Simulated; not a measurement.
# Cs2B2H8, r2SCAN with spin-orbit coupling: a self-consistent calculation at fixed positions

Program: an electronic-structure code (development build), plane waves with its own PAW datasets. The cell is a known structure type with other elements put in, at an estimated volume. It was generated, and needn't be a real material.

## Input

Lengths are in Å, energies in eV and positions fractional. Keys for the starting density, mixing and convergence are left out.

```yaml
crystal:
  lattice:
    - [0.0, 5.051827, 0.0]
    - [5.051827, 0.0, 0.0]
    - [2.525913, 2.525913, -3.944062]
  atoms:
    - { symbol: Cs, position: [0.2329, 0.2329, 0.5342] }
    - { symbol: Cs, position: [0.7671, 0.7671, 0.4658] }
    - { symbol: B, position: [0.5, 0.0, 0.0] }
    - { symbol: B, position: [0.0, 0.5, 0.0] }
    - { symbol: H, position: [0.4551, 0.2043, 0.8406] }
    - { symbol: H, position: [0.7957, 0.2957, 0.1594] }
    - { symbol: H, position: [0.7043, 0.9551, 0.8406] }
    - { symbol: H, position: [0.0449, 0.5449, 0.1594] }
    - { symbol: H, position: [0.5449, 0.0449, 0.1594] }
    - { symbol: H, position: [0.2043, 0.4551, 0.8406] }
    - { symbol: H, position: [0.2957, 0.7957, 0.1594] }
    - { symbol: H, position: [0.9551, 0.7043, 0.8406] }
kpoints:
  mp_grid: { grid: [4, 4, 5], shift: [0.5, 0.5, 0.0] }
magnetization:
  noncollinear: true
  spin_orbit: true
scf:
  occupations: { method: fermi_dirac }
hamiltonian:
  pseudopotentials: { kind: paw_fr }
  xc: r2scan
basis:
  ecutwfc: 500
```

## Result

- Free energy: -11786.1658 eV per cell, -982.1805 eV per atom (its zero depends on the PAW datasets)
- Energy extrapolated to zero smearing: -11786.1658 eV per cell
- Valence electrons: 32
- k-points at the start of the run: 26
- Spin: spinor wavefunctions, with every site's spin moment under 0.01 μB

Electrons near each atom are the smooth valence density's integral over a sphere (radii in Å: Cs 1.40, B 1.15, H 0.66). The spheres may overlap, only waves up to 11 Å⁻¹ are summed, and the values aren't ionic charges.

| Atom | Electrons |
|---|---|
| Cs 1 | 6.85 |
| Cs 2 | 6.85 |
| B 3 | 4.32 |
| B 4 | 4.32 |
| H 5 | 0.92 |
| H 6 | 0.92 |
| H 7 | 0.92 |
| H 8 | 0.92 |
| H 9 | 0.92 |
| H 10 | 0.92 |
| H 11 | 0.92 |
| H 12 | 0.92 |

Long-wave Fourier components of the smooth valence density, as the integral over the cell of the density times exp(-iG·r), in electrons:

| h k l | d, Å | Re | Im |
|---|---|---|---|
| 0 1 0 | 4.254 | 1.08 | 0.00 |
| 0 1 1 | 4.254 | 1.08 | 0.00 |
| 1 0 0 | 4.254 | 1.08 | 0.00 |
| 1 0 1 | 4.254 | 1.08 | 0.00 |
| 0 0 1 | 3.944 | -1.24 | 0.00 |
| 1 1 1 | 3.572 | 1.03 | 0.00 |
| 1 -1 0 | 3.572 | 1.03 | 0.00 |
| 1 1 0 | 2.648 | -8.31 | 2.23 |
| 1 1 2 | 2.648 | -8.31 | -2.23 |
| 1 -1 1 | 2.648 | -8.31 | 2.23 |
| 1 -1 -1 | 2.648 | -8.31 | -2.23 |
| 0 2 1 | 2.526 | 6.29 | 0.00 |
| 2 0 1 | 2.526 | 6.29 | 0.00 |
| 0 1 2 | 2.332 | -0.91 | 0.00 |

This state isn't known to be the ground state.
